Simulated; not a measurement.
# Fe6Ag6Er3, r2SCAN: a self-consistent calculation at fixed positions

Program: an electronic-structure code (development build), plane waves with its own PAW datasets. The cell is a slab in vacuum. It was generated, and needn't be a real material.

## Input

Lengths are in Å, energies in eV and positions fractional. Keys for the starting density, mixing and convergence are left out.

```yaml
crystal:
  lattice:
    - [4.067438, 0.0, 0.0]
    - [-1.950606, 5.476831, 0.0]
    - [0.0, 0.0, 21.366395]
  atoms:
    - { symbol: Fe, position: [0.502983, 0.970609, 0.12312] }
    - { symbol: Fe, position: [0.574119, 0.219541, 0.307813] }
    - { symbol: Fe, position: [0.74506, 0.513696, 0.490063] }
    - { symbol: Fe, position: [0.662547, 0.35545, 0.094328] }
    - { symbol: Fe, position: [0.810007, 0.683704, 0.267551] }
    - { symbol: Fe, position: [0.005322, 0.967191, 0.437103] }
    - { symbol: Ag, position: [0.899835, 0.744624, 0.154325] }
    - { symbol: Ag, position: [0.009472, 0.975908, 0.335299] }
    - { symbol: Ag, position: [0.152779, 0.285297, 0.49687] }
    - { symbol: Ag, position: [0.296669, 0.594938, 0.063143] }
    - { symbol: Ag, position: [0.42523, 0.915847, 0.23798] }
    - { symbol: Ag, position: [0.578778, 0.160101, 0.415907] }
    - { symbol: Er, position: [0.026252, 0.025591, 0.022443] }
    - { symbol: Er, position: [0.110582, 0.337657, 0.200304] }
    - { symbol: Er, position: [0.257567, 0.553682, 0.366877] }
kpoints:
  mp_grid: { grid: [5, 4, 1], shift: [0.5, 0.5, 0.0] }
magnetization:
  spin_polarized: false
scf:
  occupations: { method: gaussian, width: 0.0667 }
  lower_state_search: standard
hamiltonian:
  pseudopotentials: { kind: paw }
  xc: r2scan
basis:
  ecutwfc: 500
```

## Result

- Free energy: -108807.2143 eV per cell, -7253.8143 eV per atom (its zero depends on the PAW datasets)
- Energy extrapolated to zero smearing: -108807.1026 eV per cell
- Valence electrons: 276
- k-points at the start of the run: 10
- Spin: not polarised

Electrons near each atom are the smooth valence density's integral over a sphere (radii in Å: Fe 1.40, Ag 1.40, Er 1.40). The spheres may overlap, only waves up to 11 Å⁻¹ are summed, and the values aren't ionic charges.

| Atom | Electrons |
|---|---|
| Fe 1 | 15.98 |
| Fe 2 | 16.05 |
| Fe 3 | 15.47 |
| Fe 4 | 15.78 |
| Fe 5 | 16.03 |
| Fe 6 | 16.33 |
| Ag 7 | 18.45 |
| Ag 8 | 18.77 |
| Ag 9 | 18.46 |
| Ag 10 | 18.29 |
| Ag 11 | 18.55 |
| Ag 12 | 18.60 |
| Er 13 | 19.91 |
| Er 14 | 19.94 |
| Er 15 | 19.93 |

Long-wave Fourier components of the smooth valence density, as its integral over the cell times exp(-iG·r), in electrons:

| h k l | d, Å | Re | Im |
|---|---|---|---|
| 0 0 1 | 21.366 | -15.0 | -165 |
| 0 0 2 | 10.683 | 13.4 | -0.79 |
| 0 0 3 | 7.122 | -11.4 | -52.0 |
| 0 1 0 | 5.477 | 14.4 | -11.8 |
| 0 0 4 | 5.342 | 9.43 | -8.32 |
| 0 1 1 | 5.305 | 12.3 | 12.3 |
| 0 1 -1 | 5.305 | 0.74 | 38.5 |
| 0 1 2 | 4.874 | 6.95 | -9.71 |
| 0 1 -2 | 4.874 | -19.9 | -39.9 |
| 0 1 3 | 4.342 | 12.4 | 6.47 |
| 0 1 -3 | 4.342 | 32.6 | 10.3 |
| 0 0 5 | 4.273 | -18.3 | -23.1 |
| 1 0 0 | 3.832 | 18.9 | -6.37 |
| 0 1 4 | 3.824 | 5.27 | -0.01 |

This state isn't known to be the ground state.
